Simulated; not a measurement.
# WRb2Br6, PBEsol with spin-orbit coupling: a self-consistent calculation at fixed positions

Program: an electronic-structure code (development build), plane waves with its own PAW datasets. The cell is a known structure type with other elements put in, at an estimated volume. It was generated, and needn't be a real material.

## Input

Lengths are in Å, energies in eV and positions fractional. Keys for the starting density, mixing and convergence are left out.

```yaml
crystal:
  lattice:
    - [0.0, 5.22913, 5.22913]
    - [5.22913, 0.0, 5.22913]
    - [5.22913, 5.22913, 0.0]
  atoms:
    - { symbol: W, position: [0.0, 0.0, 0.0] }
    - { symbol: Rb, position: [0.25, 0.25, 0.25] }
    - { symbol: Rb, position: [0.75, 0.75, 0.75] }
    - { symbol: Br, position: [0.237, 0.763, 0.763] }
    - { symbol: Br, position: [0.763, 0.237, 0.763] }
    - { symbol: Br, position: [0.763, 0.237, 0.237] }
    - { symbol: Br, position: [0.237, 0.763, 0.237] }
    - { symbol: Br, position: [0.763, 0.763, 0.237] }
    - { symbol: Br, position: [0.237, 0.237, 0.763] }
kpoints:
  mp_grid: { grid: [3, 3, 3], shift: [0.0, 0.0, 0.0] }
magnetization:
  noncollinear: true
  spin_orbit: true
scf:
  occupations: { method: fermi_dirac }
hamiltonian:
  pseudopotentials: { kind: paw_fr }
  xc: pbesol
basis:
  ecutwfc: 420
```

## Result

- Free energy: -33146.0510 eV per cell, -3682.8946 eV per atom (its zero depends on the PAW datasets)
- Energy extrapolated to zero smearing: -33145.9407 eV per cell
- Valence electrons: 74
- k-points at the start of the run: 4
- Spin: spinor wavefunctions, with every site's spin moment under 0.01 μB

Electrons near each atom are the smooth valence density's integral over a sphere (radii in Å: W 1.40, Rb 1.40, Br 1.40). The spheres may overlap, only waves up to 11 Å⁻¹ are summed, and the values aren't ionic charges.

| Atom | Electrons |
|---|---|
| W 1 | 12.48 |
| Rb 2 | 7.43 |
| Rb 3 | 7.43 |
| Br 4 | 6.14 |
| Br 5 | 6.14 |
| Br 6 | 6.14 |
| Br 7 | 6.14 |
| Br 8 | 6.14 |
| Br 9 | 6.14 |

Long-wave Fourier components of the smooth valence density, as its integral over the cell times exp(-iG·r), in electrons:

| h k l | d, Å | Re | Im |
|---|---|---|---|
| 0 0 1 | 6.038 | 14.4 | 0.00 |
| 0 1 0 | 6.038 | 14.4 | 0.00 |
| 1 0 0 | 6.038 | 14.4 | 0.00 |
| 1 1 1 | 6.038 | 14.4 | 0.00 |
| 0 1 1 | 5.229 | 8.36 | 0.00 |
| 1 0 1 | 5.229 | 8.36 | 0.00 |
| 1 1 0 | 5.229 | 8.36 | 0.00 |
| 1 2 1 | 3.698 | 11.5 | 0.00 |
| 2 1 1 | 3.698 | 11.5 | 0.00 |
| 0 1 -1 | 3.698 | 11.5 | 0.00 |
| 1 0 -1 | 3.698 | 11.5 | 0.00 |
| 1 1 2 | 3.698 | 11.5 | 0.00 |
| 1 -1 0 | 3.698 | 11.5 | 0.00 |
| 0 2 1 | 3.153 | 7.15 | 0.00 |

A later search on this cell and these settings reached a state 16 meV per atom lower, so the state above isn't the ground state.
